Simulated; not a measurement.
# MnInNi2, PBE: a self-consistent calculation at fixed positions

Program: an electronic-structure code (development build), plane waves with its own PAW datasets. The cell matches entry 1537968 of the Crystallography Open Database, at 0.976 times its volume per atom.

## Input

Lengths are in Å, energies in eV and positions fractional. Keys for the starting density, mixing and convergence are left out.

```yaml
crystal:
  lattice:
    - [0.0, 3.013311, 3.013311]
    - [3.013311, 0.0, 3.013311]
    - [3.013311, 3.013311, 0.0]
  atoms:
    - { symbol: Mn, position: [0.5, 0.5, 0.5] }
    - { symbol: In, position: [0.0, 0.0, 0.0] }
    - { symbol: Ni, position: [0.25, 0.25, 0.25] }
    - { symbol: Ni, position: [0.75, 0.75, 0.75] }
kpoints:
  mp_grid: { grid: [5, 5, 5], shift: [0.0, 0.0, 0.0] }
magnetization:
  spin_polarized: false
scf:
  occupations: { method: fermi_dirac }
  lower_state_search: "off"
hamiltonian:
  pseudopotentials: { kind: paw }
  xc: pbe
basis:
  ecutwfc: 420
```

## Result

- Free energy: -21175.1393 eV per cell, -5293.7848 eV per atom (its zero depends on the PAW datasets)
- Energy extrapolated to zero smearing: -21174.9820 eV per cell
- Valence electrons: 64
- k-points at the start of the run: 10
- Spin: not polarised

Electrons near each atom are the smooth valence density's integral over a sphere (radii in Å: Mn 1.40, In 1.40, Ni 1.38). The spheres may overlap, only waves up to 11 Å⁻¹ are summed, and the values aren't ionic charges.

| Atom | Electrons |
|---|---|
| Mn 1 | 14.50 |
| In 2 | 11.85 |
| Ni 3 | 17.74 |
| Ni 4 | 17.74 |

Long-wave Fourier components of the smooth valence density, as its integral over the cell times exp(-iG·r), in electrons:

| h k l | d, Å | Re | Im |
|---|---|---|---|
| 0 0 1 | 3.479 | -2.78 | 0.00 |
| 0 1 0 | 3.479 | -2.78 | 0.00 |
| 1 0 0 | 3.479 | -2.78 | 0.00 |
| 1 1 1 | 3.479 | -2.78 | 0.00 |
| 0 1 1 | 3.013 | -9.31 | 0.00 |
| 1 0 1 | 3.013 | -9.31 | 0.00 |
| 1 1 0 | 3.013 | -9.31 | 0.00 |
| 0 1 -1 | 2.131 | 35.1 | 0.00 |
| 1 0 -1 | 2.131 | 35.1 | 0.00 |
| 1 1 2 | 2.131 | 35.1 | 0.00 |
| 1 2 1 | 2.131 | 35.1 | 0.00 |
| 1 -1 0 | 2.131 | 35.1 | 0.00 |
| 2 1 1 | 2.131 | 35.1 | 0.00 |
| 0 1 2 | 1.817 | -2.64 | 0.00 |

This state isn't known to be the ground state.
